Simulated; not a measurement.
# CuO2H2, PBE0: a self-consistent calculation at fixed positions

Program: an electronic-structure code (development build), plane waves with its own PAW datasets. The cell is a known structure type with other elements put in, at an estimated volume. It was generated, and needn't be a real material.

## Input

Lengths are in Å, energies in eV and positions fractional. Keys for the starting density, mixing and convergence are left out.

```yaml
crystal:
  lattice:
    - [3.170631, 0.0, 0.0]
    - [-1.585315, 2.745848, 0.0]
    - [0.0, 0.0, 4.670566]
  atoms:
    - { symbol: Cu, position: [0.0, 0.0, 0.0], spin: 1.0 }
    - { symbol: O, position: [0.3333, 0.6667, 0.2153] }
    - { symbol: O, position: [0.6667, 0.3333, 0.7847] }
    - { symbol: H, position: [0.3333, 0.6667, 0.4537] }
    - { symbol: H, position: [0.6667, 0.3333, 0.5463] }
kpoints:
  mp_grid: { grid: [4, 4, 2], shift: [0, 0, 0] }
magnetization:
  spin_polarized: true
scf:
  occupations: { method: methfessel_paxton, width: 0.1056 }
  lower_state_search: full
hamiltonian:
  pseudopotentials: { kind: paw }
  xc: pbe0
basis:
  ecutwfc: 420
```

## Result

The hybrid ran on the mesh above. Its free energy and density were then corrected to a 7×7×4 mesh, by adding the change that a PBE run showed between the two meshes.

- Free energy: -7788.7746 eV per cell, -1557.7549 eV per atom (its zero depends on the PAW datasets)
- Valence electrons: 33
- Spin: collinear
- Total spin moment of the cell: about 1.0 μB

Electrons near each atom are the smooth valence density's integral over a sphere (radii in Å: Cu 1.40, O 0.95, H 0.66). The spheres may overlap, only waves up to 11 Å⁻¹ are summed, and the values aren't ionic charges. The spin moments are the program's own, from other spheres that don't overlap.

| Atom | Electrons | Spin moment, μB |
|---|---|---|
| Cu 1 | 18.61 | 0.81 |
| O 2 | 5.77 | 0.06 |
| O 3 | 5.77 | 0.06 |
| H 4 | 0.75 | 0.00 |
| H 5 | 0.75 | 0.00 |

Long-wave Fourier components of the smooth valence density, as its integral over the cell times exp(-iG·r), in electrons:

| h k l | d, Å | Re | Im |
|---|---|---|---|
| 0 0 1 | 4.671 | 17.6 | 0.00 |
| 0 1 0 | 2.746 | 9.18 | 0.00 |
| 1 0 0 | 2.746 | 9.18 | 0.00 |
| 1 -1 0 | 2.746 | 9.17 | 0.00 |
| 0 1 1 | 2.367 | 18.8 | 0.00 |
| 0 1 -1 | 2.367 | 5.89 | 0.00 |
| 1 0 1 | 2.367 | 5.89 | 0.00 |
| 1 0 -1 | 2.367 | 18.8 | 0.00 |
| 1 -1 1 | 2.367 | 18.8 | 0.00 |
| 1 -1 -1 | 2.367 | 5.88 | 0.00 |
| 0 0 2 | 2.335 | 6.53 | 0.00 |
| 0 1 2 | 1.779 | 13.9 | 0.00 |
| 0 1 -2 | 1.779 | 10.9 | 0.00 |
| 1 0 2 | 1.779 | 10.9 | 0.00 |

This state isn't known to be the ground state.
